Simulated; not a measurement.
# Bi2Rb2Y2Se6, r2SCAN: a self-consistent calculation at fixed positions

Program: an electronic-structure code (development build), plane waves with its own PAW datasets. The cell is a known structure type with other elements put in, at an estimated volume. It was generated, and needn't be a real material.

## Input

Lengths are in Å, energies in eV and positions fractional. Keys for the starting density, mixing and convergence are left out.

```yaml
crystal:
  lattice:
    - [4.18834, 0.0, 0.0]
    - [2.09417, -7.855245, 0.0]
    - [0.0, 0.0, -10.907776]
  atoms:
    - { symbol: Bi, position: [0.45284, 0.09432, 0.75] }
    - { symbol: Bi, position: [0.54716, 0.90568, 0.25] }
    - { symbol: Rb, position: [0.74367, 0.51266, 0.75] }
    - { symbol: Rb, position: [0.25633, 0.48734, 0.25] }
    - { symbol: "Y", position: [0.0, 0.0, 0.0] }
    - { symbol: "Y", position: [0.0, 0.0, 0.5] }
    - { symbol: Se, position: [0.3784, 0.2432, 0.95839] }
    - { symbol: Se, position: [0.6216, 0.7568, 0.45839] }
    - { symbol: Se, position: [0.6216, 0.7568, 0.04161] }
    - { symbol: Se, position: [0.3784, 0.2432, 0.54161] }
    - { symbol: Se, position: [0.06009, 0.87982, 0.75] }
    - { symbol: Se, position: [0.93991, 0.12018, 0.25] }
kpoints:
  mp_grid: { grid: [5, 3, 2], shift: [0.5, 0.5, 0.0] }
magnetization:
  spin_polarized: false
scf:
  occupations: { method: fermi_dirac, width: 0.0177 }
  lower_state_search: "off"
hamiltonian:
  pseudopotentials: { kind: paw }
  xc: r2scan
basis:
  ecutwfc: 500
```

## Result

- Free energy: -71977.1524 eV per cell, -5998.0960 eV per atom (its zero depends on the PAW datasets)
- Energy extrapolated to zero smearing: -71977.1438 eV per cell
- Valence electrons: 166
- k-points at the start of the run: 16
- Spin: not polarised

Electrons near each atom are the smooth valence density's integral over a sphere (radii in Å: Bi 1.40, Rb 1.40, Y 1.40, Se 1.40). The spheres may overlap, only waves up to 11 Å⁻¹ are summed, and the values aren't ionic charges.

| Atom | Electrons |
|---|---|
| Bi 1 | 13.06 |
| Bi 2 | 13.06 |
| Rb 3 | 7.46 |
| Rb 4 | 7.46 |
| Y 5 | 8.83 |
| Y 6 | 8.83 |
| Se 7 | 15.18 |
| Se 8 | 15.18 |
| Se 9 | 15.18 |
| Se 10 | 15.18 |
| Se 11 | 15.21 |
| Se 12 | 15.21 |

Long-wave Fourier components of the smooth valence density, as its integral over the cell times exp(-iG·r), in electrons:

| h k l | d, Å | Re | Im |
|---|---|---|---|
| 0 1 0 | 7.855 | 50.2 | 0.00 |
| 0 1 1 | 6.374 | 8.01 | 0.00 |
| 0 1 -1 | 6.374 | -8.01 | 0.00 |
| 0 0 2 | 5.454 | 0.11 | 0.00 |
| 0 1 2 | 4.480 | -8.65 | 0.00 |
| 0 1 -2 | 4.480 | -8.65 | 0.00 |
| 1 0 0 | 4.047 | -19.5 | 0.00 |
| 1 1 0 | 4.047 | -19.5 | 0.00 |
| 0 2 0 | 3.928 | -17.3 | 0.00 |
| 1 0 1 | 3.794 | 13.1 | 0.00 |
| 1 0 -1 | 3.794 | -13.1 | 0.00 |
| 1 1 1 | 3.794 | -13.1 | 0.00 |
| 1 1 -1 | 3.794 | 13.1 | 0.00 |
| 0 2 1 | 3.695 | -4.19 | 0.00 |

This state isn't known to be the ground state.
